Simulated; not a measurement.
# KF6O, PBE0: a self-consistent calculation at fixed positions

Program: an electronic-structure code (development build), plane waves with its own PAW datasets. The cell is a known structure type with other elements put in, at an estimated volume. It was generated, and needn't be a real material.

## Input

Lengths are in Å, energies in eV and positions fractional. Keys for the starting density, mixing and convergence are left out.

```yaml
crystal:
  lattice:
    - [0.0, 3.886342, 3.886342]
    - [3.886342, 0.0, 3.886342]
    - [3.886342, 3.886342, 0.0]
  atoms:
    - { symbol: K, position: [0.5, 0.5, 0.5] }
    - { symbol: F, position: [0.7971, 0.2029, 0.2029] }
    - { symbol: F, position: [0.2029, 0.7971, 0.2029] }
    - { symbol: F, position: [0.2029, 0.7971, 0.7971] }
    - { symbol: F, position: [0.7971, 0.2029, 0.7971] }
    - { symbol: F, position: [0.2029, 0.2029, 0.7971] }
    - { symbol: F, position: [0.7971, 0.7971, 0.2029] }
    - { symbol: O, position: [0.0, 0.0, 0.0] }
kpoints:
  mp_grid: { grid: [2, 2, 2], shift: [0, 0, 0] }
magnetization:
  spin_polarized: false
scf:
  occupations: { method: fermi_dirac }
hamiltonian:
  pseudopotentials: { kind: paw }
  xc: pbe0
basis:
  ecutwfc: 420
```

## Result

The hybrid ran on the mesh above. Its free energy and density were then corrected to a 4×4×4 mesh, by adding the change that a PBE run showed between the two meshes.

- Free energy: -6934.1020 eV per cell, -866.7628 eV per atom (its zero depends on the PAW datasets)
- Valence electrons: 57
- k-points at the start of the run: 3
- Spin: not polarised

Electrons near each atom are the smooth valence density's integral over a sphere (radii in Å: K 1.40, F 0.96, O 0.95). The spheres may overlap, only waves up to 11 Å⁻¹ are summed, and the values aren't ionic charges.

| Atom | Electrons |
|---|---|
| K 1 | 8.01 |
| F 2 | 6.65 |
| F 3 | 6.65 |
| F 4 | 6.65 |
| F 5 | 6.65 |
| F 6 | 6.65 |
| F 7 | 6.65 |
| O 8 | 5.54 |

Long-wave Fourier components of the smooth valence density, as its integral over the cell times exp(-iG·r), in electrons:

| h k l | d, Å | Re | Im |
|---|---|---|---|
| 0 0 1 | 4.488 | 9.02 | 0.00 |
| 0 1 0 | 4.488 | 9.02 | 0.00 |
| 1 0 0 | 4.488 | 9.02 | 0.00 |
| 1 1 1 | 4.488 | 9.02 | 0.00 |
| 0 1 1 | 3.886 | 24.5 | 0.00 |
| 1 0 1 | 3.886 | 24.5 | 0.00 |
| 1 1 0 | 3.886 | 24.5 | 0.00 |
| 0 1 -1 | 2.748 | 1.33 | 0.00 |
| 1 0 -1 | 2.748 | 1.33 | 0.00 |
| 1 1 2 | 2.748 | 1.33 | 0.00 |
| 1 2 1 | 2.748 | 1.33 | 0.00 |
| 1 -1 0 | 2.748 | 1.33 | 0.00 |
| 2 1 1 | 2.748 | 1.33 | 0.00 |
| 0 1 2 | 2.344 | -2.56 | 0.00 |

This state isn't known to be the ground state.
